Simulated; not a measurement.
# O6Rb2Na4C2, a composed functional: a self-consistent calculation at fixed positions

Program: an electronic-structure code (development build), plane waves with its own PAW datasets. The cell is a known structure type with other elements put in, at an estimated volume. It was generated, and needn't be a real material.

## Input

Lengths are in Å, energies in eV and positions fractional. Keys for the starting density, mixing and convergence are left out.

```yaml
crystal:
  lattice:
    - [6.179366, 0.0, 0.0]
    - [0.0, 5.722941, 0.0]
    - [0.0, 0.0, 5.59095]
  atoms:
    - { symbol: O, position: [0.25, 0.9589, 0.6551] }
    - { symbol: O, position: [0.25, 0.5411, 0.6551] }
    - { symbol: O, position: [0.75, 0.0411, 0.3449] }
    - { symbol: O, position: [0.75, 0.4589, 0.3449] }
    - { symbol: Rb, position: [0.75, 0.75, 0.887] }
    - { symbol: Rb, position: [0.25, 0.25, 0.113] }
    - { symbol: O, position: [0.25, 0.75, 0.034] }
    - { symbol: O, position: [0.75, 0.25, 0.966] }
    - { symbol: Na, position: [0.4818, 0.75, 0.3632] }
    - { symbol: Na, position: [0.0182, 0.75, 0.3632] }
    - { symbol: Na, position: [0.9818, 0.25, 0.6368] }
    - { symbol: Na, position: [0.5182, 0.25, 0.6368] }
    - { symbol: C, position: [0.25, 0.75, 0.787] }
    - { symbol: C, position: [0.75, 0.25, 0.213] }
kpoints:
  mp_grid: { grid: [3, 3, 3], shift: [0.0, 0.5, 0.0] }
magnetization:
  spin_polarized: false
scf:
  occupations: { method: fermi_dirac }
  lower_state_search: "off"
hamiltonian:
  pseudopotentials: { kind: paw }
  xc:
    exchange: { pbe: { weight: 1.0, kappa: 0.838, mu: 0.1178 } }
    correlation: lyp
basis:
  ecutwfc: 420
```

## Result

- Free energy: -16162.3458 eV per cell, -1154.4533 eV per atom (its zero depends on the PAW datasets)
- Energy extrapolated to zero smearing: -16162.2445 eV per cell
- Valence electrons: 98
- k-points at the start of the run: 8
- Spin: not polarised

Electrons near each atom are the smooth valence density's integral over a sphere (radii in Å: O 0.95, Rb 1.40, Na 1.40, C 1.06). The spheres may overlap, only waves up to 11 Å⁻¹ are summed, and the values aren't ionic charges.

| Atom | Electrons |
|---|---|
| O 1 | 5.78 |
| O 2 | 5.78 |
| O 3 | 5.78 |
| O 4 | 5.78 |
| Rb 5 | 7.49 |
| Rb 6 | 7.49 |
| O 7 | 5.80 |
| O 8 | 5.80 |
| Na 9 | 8.46 |
| Na 10 | 8.46 |
| Na 11 | 8.46 |
| Na 12 | 8.46 |
| C 13 | 4.95 |
| C 14 | 4.95 |

Long-wave Fourier components of the smooth valence density, as its integral over the cell times exp(-iG·r), in electrons:

| h k l | d, Å | Re | Im |
|---|---|---|---|
| 0 0 1 | 5.591 | -10.6 | 0.00 |
| 1 1 0 | 4.199 | 13.3 | 0.00 |
| 1 -1 0 | 4.199 | -13.3 | 0.00 |
| 1 0 1 | 4.146 | 10.4 | 0.00 |
| 1 0 -1 | 4.146 | -10.4 | 0.00 |
| 0 1 1 | 3.999 | 7.80 | 0.00 |
| 0 1 -1 | 3.999 | -7.80 | 0.00 |
| 1 1 1 | 3.357 | -1.61 | 0.00 |
| 1 1 -1 | 3.357 | -1.61 | 0.00 |
| 1 -1 1 | 3.357 | 1.61 | 0.00 |
| 1 -1 -1 | 3.357 | 1.61 | 0.00 |
| 2 0 0 | 3.090 | -13.9 | 0.00 |
| 0 2 0 | 2.861 | -31.1 | 0.00 |
| 0 0 2 | 2.796 | -4.53 | 0.00 |

This state isn't known to be the ground state.
